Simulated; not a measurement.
# BeO6ReBa2, PBE: a self-consistent calculation at fixed positions

Program: an electronic-structure code (development build), plane waves with its own PAW datasets. The cell is a known structure type with other elements put in, then strained and with its atoms displaced. It was generated, and needn't be a real material.

## Input

Lengths are in Å, energies in eV and positions fractional. Keys for the starting density, mixing and convergence are left out.

```yaml
crystal:
  lattice:
    - [0.000388, 3.862788, 3.918161]
    - [3.8871, 0.031385, 3.887164]
    - [3.902016, 3.846708, 0.016468]
  atoms:
    - { symbol: Be, position: [0.499265, 0.50159, 0.497183] }
    - { symbol: O, position: [0.745375, 0.260545, 0.244695] }
    - { symbol: O, position: [0.254552, 0.758071, 0.24223] }
    - { symbol: O, position: [0.248237, 0.750463, 0.754525] }
    - { symbol: O, position: [0.739708, 0.247353, 0.75133] }
    - { symbol: O, position: [0.258798, 0.242094, 0.745255] }
    - { symbol: O, position: [0.7524, 0.74727, 0.254117] }
    - { symbol: Re, position: [0.990115, 0.00231, 0.005587] }
    - { symbol: Ba, position: [0.251232, 0.253405, 0.246155] }
    - { symbol: Ba, position: [0.762703, 0.743109, 0.754971] }
kpoints:
  mp_grid: { grid: [4, 4, 4], shift: [0.5, 0.5, 0.5] }
magnetization:
  spin_polarized: false
scf:
  occupations: { method: methfessel_paxton, width: 0.2781 }
  lower_state_search: "off"
hamiltonian:
  pseudopotentials: { kind: paw }
  xc: pbe
basis:
  ecutwfc: 420
```

## Result

- Free energy: -26271.5330 eV per cell, -2627.1533 eV per atom (its zero depends on the PAW datasets)
- Energy extrapolated to zero smearing: -26271.5299 eV per cell
- Valence electrons: 73
- k-points at the start of the run: 32
- Spin: not polarised

Electrons near each atom are the smooth valence density's integral over a sphere (radii in Å: Be 1.31, O 0.95, Re 1.40, Ba 1.40). The spheres may overlap, only waves up to 11 Å⁻¹ are summed, and the values aren't ionic charges.

| Atom | Electrons |
|---|---|
| Be 1 | 2.31 |
| O 2 | 5.74 |
| O 3 | 5.74 |
| O 4 | 5.73 |
| O 5 | 5.74 |
| O 6 | 5.72 |
| O 7 | 5.75 |
| Re 8 | 14.56 |
| Ba 9 | 7.52 |
| Ba 10 | 7.52 |

Long-wave Fourier components of the smooth valence density, as its integral over the cell times exp(-iG·r), in electrons:

| h k l | d, Å | Re | Im |
|---|---|---|---|
| 1 1 1 | 4.494 | 9.35 | 0.11 |
| 1 0 0 | 4.493 | 9.54 | 0.61 |
| 0 0 1 | 4.468 | 10.6 | -0.35 |
| 0 1 0 | 4.445 | 9.69 | -0.15 |
| 0 1 1 | 3.894 | 10.7 | 0.15 |
| 1 1 0 | 3.894 | 10.6 | 0.70 |
| 1 0 1 | 3.839 | 10.7 | 0.27 |
| 1 0 -1 | 2.759 | 4.90 | 0.62 |
| 2 1 1 | 2.751 | 4.91 | 0.13 |
| 1 2 1 | 2.748 | 4.86 | -0.01 |
| 1 1 2 | 2.739 | 4.82 | -0.63 |
| 1 -1 0 | 2.728 | 4.73 | -1.09 |
| 0 1 -1 | 2.717 | 4.69 | -0.03 |
| 2 1 0 | 2.355 | 4.97 | 0.65 |

This state isn't known to be the ground state.
